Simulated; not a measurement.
# KH2, r2SCAN0: a self-consistent calculation at fixed positions

Program: an electronic-structure code (development build), plane waves with its own PAW datasets. The cell is a known structure type with other elements put in, at an estimated volume. It was generated, and needn't be a real material.

## Input

Lengths are in Å, energies in eV and positions fractional. Keys for the starting density, mixing and convergence are left out.

```yaml
crystal:
  lattice:
    - [0.0, 2.729512, 2.729512]
    - [2.729512, 0.0, 2.729512]
    - [2.729512, 2.729512, 0.0]
  atoms:
    - { symbol: K, position: [0.0, 0.0, 0.0] }
    - { symbol: H, position: [0.25, 0.25, 0.25] }
    - { symbol: H, position: [0.75, 0.75, 0.75] }
kpoints:
  mp_grid: { grid: [3, 3, 3], shift: [0, 0, 0] }
magnetization:
  spin_polarized: false
scf:
  occupations: { method: fermi_dirac, width: 0.0651 }
hamiltonian:
  pseudopotentials: { kind: paw }
  xc: r2scan0
basis:
  ecutwfc: 500
```

## Result

The hybrid ran on the mesh above. Its free energy and density were then corrected to a 6×6×6 mesh, by adding the change that an r2SCAN run showed between the two meshes.

- Free energy: -1571.2313 eV per cell, -523.7438 eV per atom (its zero depends on the PAW datasets)
- Valence electrons: 11
- k-points at the start of the run: 4
- Spin: not polarised

Electrons near each atom are the smooth valence density's integral over a sphere (radii in Å: K 1.40, H 0.66). The spheres may overlap, only waves up to 11 Å⁻¹ are summed, and the values aren't ionic charges.

| Atom | Electrons |
|---|---|
| K 1 | 7.99 |
| H 2 | 0.57 |
| H 3 | 0.57 |

Long-wave Fourier components of the smooth valence density, as its integral over the cell times exp(-iG·r), in electrons:

| h k l | d, Å | Re | Im |
|---|---|---|---|
| 0 0 1 | 3.152 | 5.32 | 0.00 |
| 0 1 0 | 3.152 | 5.32 | 0.00 |
| 1 0 0 | 3.152 | 5.32 | 0.00 |
| 1 1 1 | 3.152 | 5.32 | 0.00 |
| 0 1 1 | 2.729 | 3.29 | 0.00 |
| 1 0 1 | 2.729 | 3.29 | 0.00 |
| 1 1 0 | 2.729 | 3.29 | 0.00 |
| 0 1 -1 | 1.930 | 3.54 | 0.00 |
| 1 0 -1 | 1.930 | 3.54 | 0.00 |
| 1 1 2 | 1.930 | 3.54 | 0.00 |
| 1 -1 0 | 1.930 | 3.54 | 0.00 |
| 1 2 1 | 1.930 | 3.54 | 0.00 |
| 2 1 1 | 1.930 | 3.54 | 0.00 |
| 0 1 2 | 1.646 | 1.86 | 0.00 |

This state isn't known to be the ground state.
